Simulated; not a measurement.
# CrS, PBE +U: a self-consistent calculation at fixed positions

Program: an electronic-structure code (development build), plane waves with its own PAW datasets. The cell is a known structure type with other elements put in, at an estimated volume. It was generated, and needn't be a real material.

## Input

Lengths are in Å, energies in eV and positions fractional. Keys for the starting density, mixing and convergence are left out.

```yaml
crystal:
  lattice:
    - [0.0, 2.63478032, 2.63478032]
    - [2.63478032, 0.0, 2.63478032]
    - [2.63478032, 2.63478032, 0.0]
  atoms:
    - { symbol: Cr, position: [0.0, 0.0, 0.0], spin: 3.0 }
    - { symbol: S, position: [0.5, 0.5, 0.5] }
kpoints:
  mp_grid: { grid: [6, 6, 6], shift: [0.0, 0.0, 0.0] }
magnetization:
  spin_polarized: true
scf:
  occupations: { method: fermi_dirac, width: 0.0136 }
hamiltonian:
  pseudopotentials: { kind: paw }
  xc: pbe
  hubbard:
    sites: [{ species: Cr, l: d, u_eff: 2.63 }]
    projectors: all-electron-ortho-atomic
basis:
  ecutwfc: 420
```

## Result

- Free energy: -4279.5208 eV per cell, -2139.7604 eV per atom (its zero depends on the PAW datasets)
- Energy extrapolated to zero smearing: -4279.5206 eV per cell
- Valence electrons: 20
- k-points at the start of the run: 112 (the crystal's symmetry wasn't imposed)
- Spin: collinear
- Total spin moment of the cell: about 4.0 μB

Electrons near each atom are the smooth valence density's integral over a sphere (radii in Å: Cr 1.40, S 1.32). The spheres may overlap, only waves up to 11 Å⁻¹ are summed, and the values aren't ionic charges. The spin moments are the program's own, from other spheres that don't overlap.

| Atom | Electrons | Spin moment, μB |
|---|---|---|
| Cr 1 | 12.92 | 3.73 |
| S 2 | 5.37 | -0.18 |

Eigenvalues of the Hubbard occupation matrices (spin up; spin down):

- Cr 1 3d: 0.73 0.73 0.99 0.99 0.99; 0.03 0.03 0.03 0.11 0.11

Long-wave Fourier components of the smooth valence density, as the integral over the cell of the density times exp(-iG·r), in electrons:

| h k l | d, Å | Re | Im |
|---|---|---|---|
| 0 0 1 | 3.042 | 6.75 | 0.00 |
| 0 1 0 | 3.042 | 6.75 | 0.00 |
| 1 0 0 | 3.042 | 6.75 | 0.00 |
| 1 1 1 | 3.042 | 6.75 | 0.00 |
| 0 1 1 | 2.635 | 10.6 | 0.00 |
| 1 0 1 | 2.635 | 10.6 | 0.00 |
| 1 1 0 | 2.635 | 10.6 | 0.00 |
| 1 2 1 | 1.863 | 6.74 | 0.00 |
| 2 1 1 | 1.863 | 6.74 | 0.00 |
| 0 1 -1 | 1.863 | 6.74 | 0.00 |
| 1 0 -1 | 1.863 | 6.74 | 0.00 |
| 1 1 2 | 1.863 | 6.74 | 0.00 |
| 1 -1 0 | 1.863 | 6.74 | 0.00 |
| 1 1 -1 | 1.589 | 4.95 | 0.00 |

This state isn't known to be the ground state.
